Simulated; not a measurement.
# La4Cd4As6, r2SCAN: a self-consistent calculation at fixed positions

Program: an electronic-structure code (development build), plane waves with its own PAW datasets. The cell is a known structure type with other elements put in, at an estimated volume. It was generated, and needn't be a real material.

## Input

Lengths are in Å, energies in eV and positions fractional. Keys for the starting density, mixing and convergence are left out.

```yaml
crystal:
  lattice:
    - [0.0, 4.397333, 0.0]
    - [8.113055, -2.198667, 0.0]
    - [-0.866161, 2.198667, -9.788256]
  atoms:
    - { symbol: La, position: [0.26879, 0.86694, 0.32936] }
    - { symbol: La, position: [0.73121, 0.13306, 0.67064] }
    - { symbol: La, position: [0.39372, 0.74016, 0.95272] }
    - { symbol: La, position: [0.60628, 0.25984, 0.04728] }
    - { symbol: Cd, position: [0.04587, 0.77647, 0.68473] }
    - { symbol: Cd, position: [0.95413, 0.22353, 0.31527] }
    - { symbol: Cd, position: [0.40805, 0.47457, 0.65847] }
    - { symbol: Cd, position: [0.59195, 0.52543, 0.34153] }
    - { symbol: As, position: [0.08043, 0.04242, 0.88156] }
    - { symbol: As, position: [0.91957, 0.95758, 0.11844] }
    - { symbol: As, position: [0.15973, 0.50411, 0.18465] }
    - { symbol: As, position: [0.84027, 0.49589, 0.81535] }
    - { symbol: As, position: [0.37301, 0.21705, 0.47103] }
    - { symbol: As, position: [0.62699, 0.78295, 0.52897] }
kpoints:
  mp_grid: { grid: [4, 3, 2], shift: [0.0, 0.0, 0.0] }
magnetization:
  spin_polarized: false
scf:
  occupations: { method: cold, width: 0.031 }
  lower_state_search: "off"
hamiltonian:
  pseudopotentials: { kind: paw }
  xc: r2scan
basis:
  ecutwfc: 500
```

## Result

- Free energy: -87331.7369 eV per cell, -6237.9812 eV per atom (its zero depends on the PAW datasets)
- Energy extrapolated to zero smearing: -87331.7369 eV per cell
- Valence electrons: 214
- k-points at the start of the run: 14
- Spin: not polarised

Electrons near each atom are the smooth valence density's integral over a sphere (radii in Å: La 1.40, Cd 1.40, As 1.40). The spheres may overlap, only waves up to 11 Å⁻¹ are summed, and the values aren't ionic charges.

| Atom | Electrons |
|---|---|
| La 1 | 8.23 |
| La 2 | 8.23 |
| La 3 | 8.18 |
| La 4 | 8.18 |
| Cd 5 | 18.83 |
| Cd 6 | 18.83 |
| Cd 7 | 18.81 |
| Cd 8 | 18.81 |
| As 9 | 14.19 |
| As 10 | 14.19 |
| As 11 | 14.22 |
| As 12 | 14.22 |
| As 13 | 14.25 |
| As 14 | 14.25 |

Long-wave Fourier components of the smooth valence density, as its integral over the cell times exp(-iG·r), in electrons:

| h k l | d, Å | Re | Im |
|---|---|---|---|
| 0 0 1 | 9.788 | -22.3 | 0.00 |
| 0 1 0 | 8.082 | -14.6 | 0.00 |
| 0 1 -1 | 6.521 | 34.6 | 0.00 |
| 0 1 1 | 5.979 | -7.39 | 0.00 |
| 0 0 2 | 4.894 | -24.4 | 0.00 |
| 0 1 -2 | 4.360 | 8.44 | 0.00 |
| 1 0 0 | 4.167 | 9.96 | 0.00 |
| 1 -1 1 | 4.167 | 9.96 | 0.00 |
| 1 0 1 | 4.127 | 31.5 | 0.00 |
| 1 -1 0 | 4.127 | 31.5 | 0.00 |
| 0 2 0 | 4.041 | 9.62 | 0.00 |
| 0 1 2 | 4.032 | 45.9 | 0.00 |
| 0 2 -1 | 3.857 | 32.3 | 0.00 |
| 0 2 1 | 3.624 | 27.8 | 0.00 |

This state isn't known to be the ground state.
